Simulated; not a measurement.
# O6W2, r2SCAN with spin-orbit coupling: a self-consistent calculation at fixed positions

Program: an electronic-structure code (development build), plane waves with its own PAW datasets. The cell matches entry 1521534 of the Crystallography Open Database, at 1.000 times its volume per atom.

## Input

Lengths are in Å, energies in eV and positions fractional. Keys for the starting density, mixing and convergence are left out.

```yaml
crystal:
  lattice:
    - [5.558, 0.0, 0.0]
    - [0.0, 5.558, 0.0]
    - [0.0, 0.0, 3.745]
  atoms:
    - { symbol: O, position: [0.25, 0.25, 0.478] }
    - { symbol: O, position: [0.75, 0.75, 0.522] }
    - { symbol: W, position: [0.25, 0.25, 0.9271] }
    - { symbol: W, position: [0.75, 0.75, 0.0729] }
    - { symbol: O, position: [0.0, 0.0, 0.0] }
    - { symbol: O, position: [0.5, 0.0, 0.0] }
    - { symbol: O, position: [0.5, 0.5, 0.0] }
    - { symbol: O, position: [0.0, 0.5, 0.0] }
kpoints:
  mp_grid: { grid: [3, 3, 5], shift: [0.0, 0.0, 0.5] }
magnetization:
  noncollinear: true
  spin_orbit: true
scf:
  occupations: { method: fermi_dirac }
hamiltonian:
  pseudopotentials: { kind: paw_fr }
  xc: r2scan
basis:
  ecutwfc: 500
```

## Result

- Free energy: -24158.9509 eV per cell, -3019.8689 eV per atom (its zero depends on the PAW datasets)
- Energy extrapolated to zero smearing: -24158.9467 eV per cell
- Valence electrons: 64
- k-points at the start of the run: 9
- Spin: spinor wavefunctions, with every site's spin moment under 0.01 μB

Electrons near each atom are the smooth valence density's integral over a sphere (radii in Å: O 0.95, W 1.40). The spheres may overlap, only waves up to 11 Å⁻¹ are summed, and the values aren't ionic charges.

| Atom | Electrons |
|---|---|
| O 1 | 5.95 |
| O 2 | 5.95 |
| W 3 | 13.38 |
| W 4 | 13.38 |
| O 5 | 5.73 |
| O 6 | 5.73 |
| O 7 | 5.73 |
| O 8 | 5.73 |

Long-wave Fourier components of the smooth valence density, as its integral over the cell times exp(-iG·r), in electrons:

| h k l | d, Å | Re | Im |
|---|---|---|---|
| 1 1 0 | 3.930 | -27.9 | 0.00 |
| 1 -1 0 | 3.930 | 27.9 | 0.00 |
| 0 0 1 | 3.745 | 25.6 | 0.00 |
| 0 1 1 | 3.106 | 5.29 | 0.00 |
| 0 1 -1 | 3.106 | -5.29 | 0.00 |
| 1 0 1 | 3.106 | 5.29 | 0.00 |
| 1 0 -1 | 3.106 | -5.29 | 0.00 |
| 0 2 0 | 2.779 | -4.38 | 0.00 |
| 2 0 0 | 2.779 | -4.38 | 0.00 |
| 1 1 1 | 2.711 | -2.93 | 0.00 |
| 1 1 -1 | 2.711 | -2.93 | 0.00 |
| 1 -1 1 | 2.711 | 2.93 | 0.00 |
| 1 -1 -1 | 2.711 | 2.93 | 0.00 |
| 0 2 1 | 2.232 | 12.2 | 0.00 |

This state isn't known to be the ground state.
